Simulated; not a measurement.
# Ta3Ge6, PBE with spin-orbit coupling: a self-consistent calculation at fixed positions

Program: an electronic-structure code (development build), plane waves with its own PAW datasets. The cell matches entry 1539265 of the Crystallography Open Database, at 1.039 times its volume per atom.

## Input

Lengths are in Å, energies in eV and positions fractional. Keys for the starting density, mixing and convergence are left out.

```yaml
crystal:
  lattice:
    - [2.510993, 4.349164, 0.0]
    - [-2.510993, 4.349164, 0.0]
    - [0.0, 0.0, 7.748729]
  atoms:
    - { symbol: Ta, position: [0.5, 0.5, 0.5] }
    - { symbol: Ta, position: [0.5, 0.0, 0.83333] }
    - { symbol: Ta, position: [0.0, 0.5, 0.16667] }
    - { symbol: Ge, position: [0.167, 0.167, 0.5] }
    - { symbol: Ge, position: [0.833, 0.334, 0.83333] }
    - { symbol: Ge, position: [0.666, 0.167, 0.16667] }
    - { symbol: Ge, position: [0.833, 0.833, 0.5] }
    - { symbol: Ge, position: [0.167, 0.666, 0.83333] }
    - { symbol: Ge, position: [0.334, 0.833, 0.16667] }
kpoints:
  mp_grid: { grid: [4, 4, 3], shift: [0.0, 0.0, 0.0] }
magnetization:
  noncollinear: true
  spin_orbit: true
scf:
  occupations: { method: fermi_dirac }
hamiltonian:
  pseudopotentials: { kind: paw_fr }
  xc: pbe
basis:
  ecutwfc: 420
```

## Result

- Free energy: -55634.9067 eV per cell, -6181.6563 eV per atom (its zero depends on the PAW datasets)
- Energy extrapolated to zero smearing: -55634.8250 eV per cell
- Valence electrons: 123
- k-points at the start of the run: 8
- Spin: spinor wavefunctions, with every site's spin moment under 0.01 μB

Electrons near each atom are the smooth valence density's integral over a sphere (radii in Å: Ta 1.40, Ge 1.40). The spheres may overlap, only waves up to 11 Å⁻¹ are summed, and the values aren't ionic charges.

| Atom | Electrons |
|---|---|
| Ta 1 | 10.87 |
| Ta 2 | 10.87 |
| Ta 3 | 10.87 |
| Ge 4 | 12.86 |
| Ge 5 | 12.86 |
| Ge 6 | 12.86 |
| Ge 7 | 12.86 |
| Ge 8 | 12.86 |
| Ge 9 | 12.86 |

Long-wave Fourier components of the smooth valence density, as its integral over the cell times exp(-iG·r), in electrons:

| h k l | d, Å | Re | Im |
|---|---|---|---|
| 0 1 0 | 4.349 | 2.21 | 0.00 |
| 1 0 0 | 4.349 | 2.21 | 0.00 |
| 1 1 0 | 4.349 | 2.21 | 0.00 |
| 0 1 1 | 3.793 | -2.65 | -4.58 |
| 0 1 -1 | 3.793 | -2.65 | 4.58 |
| 1 0 1 | 3.793 | -2.65 | 4.58 |
| 1 0 -1 | 3.793 | -2.65 | -4.58 |
| 1 1 1 | 3.793 | 5.29 | 0.00 |
| 1 1 -1 | 3.793 | 5.29 | 0.00 |
| 0 1 2 | 2.893 | 3.23 | -5.60 |
| 0 1 -2 | 2.893 | 3.23 | 5.60 |
| 1 0 2 | 2.893 | 3.23 | 5.60 |
| 1 0 -2 | 2.893 | 3.23 | -5.60 |
| 1 1 2 | 2.893 | -6.47 | 0.00 |

This state isn't known to be the ground state.
